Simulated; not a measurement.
# Mn2Cl4, a composed functional: a self-consistent calculation at fixed positions

Program: an electronic-structure code (development build), plane waves with its own PAW datasets. The cell is a known structure type with other elements put in, at an estimated volume. It was generated, and needn't be a real material.

## Input

Lengths are in Å, energies in eV and positions fractional. Keys for the starting density, mixing and convergence are left out.

```yaml
crystal:
  lattice:
    - [0.0, 4.99013643, 0.0]
    - [4.99013643, 0.0, 0.0]
    - [2.49506821, 2.49506821, -6.19642952]
  atoms:
    - { symbol: Mn, position: [0.125, 0.875, 0.25] }
    - { symbol: Mn, position: [0.875, 0.125, 0.75] }
    - { symbol: Cl, position: [0.9118, 0.6618, 0.6764] }
    - { symbol: Cl, position: [0.6618, 0.9118, 0.1764] }
    - { symbol: Cl, position: [0.0882, 0.3382, 0.3236] }
    - { symbol: Cl, position: [0.3382, 0.0882, 0.8236] }
kpoints:
  mp_grid: { grid: [4, 4, 3], shift: [0.5, 0.5, 0.5] }
magnetization:
  spin_polarized: false
scf:
  occupations: { method: fermi_dirac, width: 0.1025 }
  lower_state_search: "off"
hamiltonian:
  pseudopotentials: { kind: paw }
  xc:
    exchange: { pbe: { weight: 1.0, kappa: 0.934, mu: 0.2228 } }
    correlation: lyp
basis:
  ecutwfc: 420
```

## Result

- Free energy: -12135.3594 eV per cell, -2022.5599 eV per atom (its zero depends on the PAW datasets)
- Energy extrapolated to zero smearing: -12135.1274 eV per cell
- Valence electrons: 58
- k-points at the start of the run: 16
- Spin: not polarised

Electrons near each atom are the smooth valence density's integral over a sphere (radii in Å: Mn 1.40, Cl 1.28). The spheres may overlap, only waves up to 11 Å⁻¹ are summed, and the values aren't ionic charges.

| Atom | Electrons |
|---|---|
| Mn 1 | 13.94 |
| Mn 2 | 13.94 |
| Cl 3 | 6.17 |
| Cl 4 | 6.17 |
| Cl 5 | 6.17 |
| Cl 6 | 6.17 |

Long-wave Fourier components of the smooth valence density, as its integral over the cell times exp(-iG·r), in electrons:

| h k l | d, Å | Re | Im |
|---|---|---|---|
| 0 1 0 | 4.629 | 20.9 | 0.00 |
| 0 1 1 | 4.629 | 20.9 | 0.00 |
| 1 0 0 | 4.629 | 20.9 | 0.00 |
| 1 0 1 | 4.629 | -20.9 | 0.00 |
| 0 1 -1 | 3.182 | -8.19 | 0.00 |
| 1 0 -1 | 3.182 | 8.19 | 0.00 |
| 0 1 2 | 3.182 | -8.19 | 0.00 |
| 1 0 2 | 3.182 | -8.19 | 0.00 |
| 0 0 2 | 3.098 | -29.8 | 0.00 |
| 1 1 0 | 3.066 | 8.14 | 0.00 |
| 1 1 2 | 3.066 | -8.14 | 0.00 |
| 1 -1 1 | 3.066 | -8.14 | 0.00 |
| 1 -1 -1 | 3.066 | 8.14 | 0.00 |
| 0 2 1 | 2.495 | 28.4 | 0.00 |

This state isn't known to be the ground state.
